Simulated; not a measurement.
# Hf2Au, a composed functional: a self-consistent calculation at fixed positions

Program: an electronic-structure code (development build), plane waves with its own PAW datasets. The cell matches entry 1510176 of the Crystallography Open Database, at 0.997 times its volume per atom.

## Input

Lengths are in Å, energies in eV and positions fractional. Keys for the starting density, mixing and convergence are left out.

```yaml
crystal:
  lattice:
    - [0.0, 3.227708, 0.0]
    - [3.227708, 0.0, 0.0]
    - [1.613854, 1.613854, -5.797117]
  atoms:
    - { symbol: Hf, position: [0.34, 0.34, 0.32] }
    - { symbol: Hf, position: [0.66, 0.66, 0.68] }
    - { symbol: Au, position: [0.0, 0.0, 0.0] }
kpoints:
  mp_grid: { grid: [6, 6, 3], shift: [0.5, 0.5, 0.5] }
magnetization:
  spin_polarized: false
scf:
  occupations: { method: fermi_dirac }
  lower_state_search: "off"
hamiltonian:
  pseudopotentials: { kind: paw }
  xc: { exchange: r2scan, correlation: pbe }
basis:
  ecutwfc: 500
```

## Result

- Free energy: -44624.7502 eV per cell, -14874.9167 eV per atom (its zero depends on the PAW datasets)
- Energy extrapolated to zero smearing: -44624.7300 eV per cell
- Valence electrons: 71
- k-points at the start of the run: 33
- Spin: not polarised

Electrons near each atom are the smooth valence density's integral over a sphere (radii in Å: Hf 1.40, Au 1.40). The spheres may overlap, only waves up to 11 Å⁻¹ are summed, and the values aren't ionic charges.

| Atom | Electrons |
|---|---|
| Hf 1 | 23.94 |
| Hf 2 | 23.94 |
| Au 3 | 18.05 |

Long-wave Fourier components of the smooth valence density, as its integral over the cell times exp(-iG·r), in electrons:

| h k l | d, Å | Re | Im |
|---|---|---|---|
| 0 0 1 | 5.797 | -3.09 | 0.00 |
| 0 1 0 | 3.110 | -6.88 | 0.00 |
| 0 1 1 | 3.110 | -6.88 | 0.00 |
| 1 0 0 | 3.110 | -6.88 | 0.00 |
| 1 0 1 | 3.110 | -6.88 | 0.00 |
| 0 0 2 | 2.899 | -10.1 | 0.00 |
| 0 1 2 | 2.477 | 39.3 | 0.00 |
| 0 1 -1 | 2.477 | 39.3 | 0.00 |
| 1 0 2 | 2.477 | 39.3 | 0.00 |
| 1 0 -1 | 2.477 | 39.3 | 0.00 |
| 1 1 1 | 2.282 | 36.4 | 0.00 |
| 1 -1 0 | 2.282 | 36.5 | 0.00 |
| 1 1 0 | 2.124 | -3.22 | 0.00 |
| 1 1 2 | 2.124 | -3.23 | 0.00 |

This state isn't known to be the ground state.
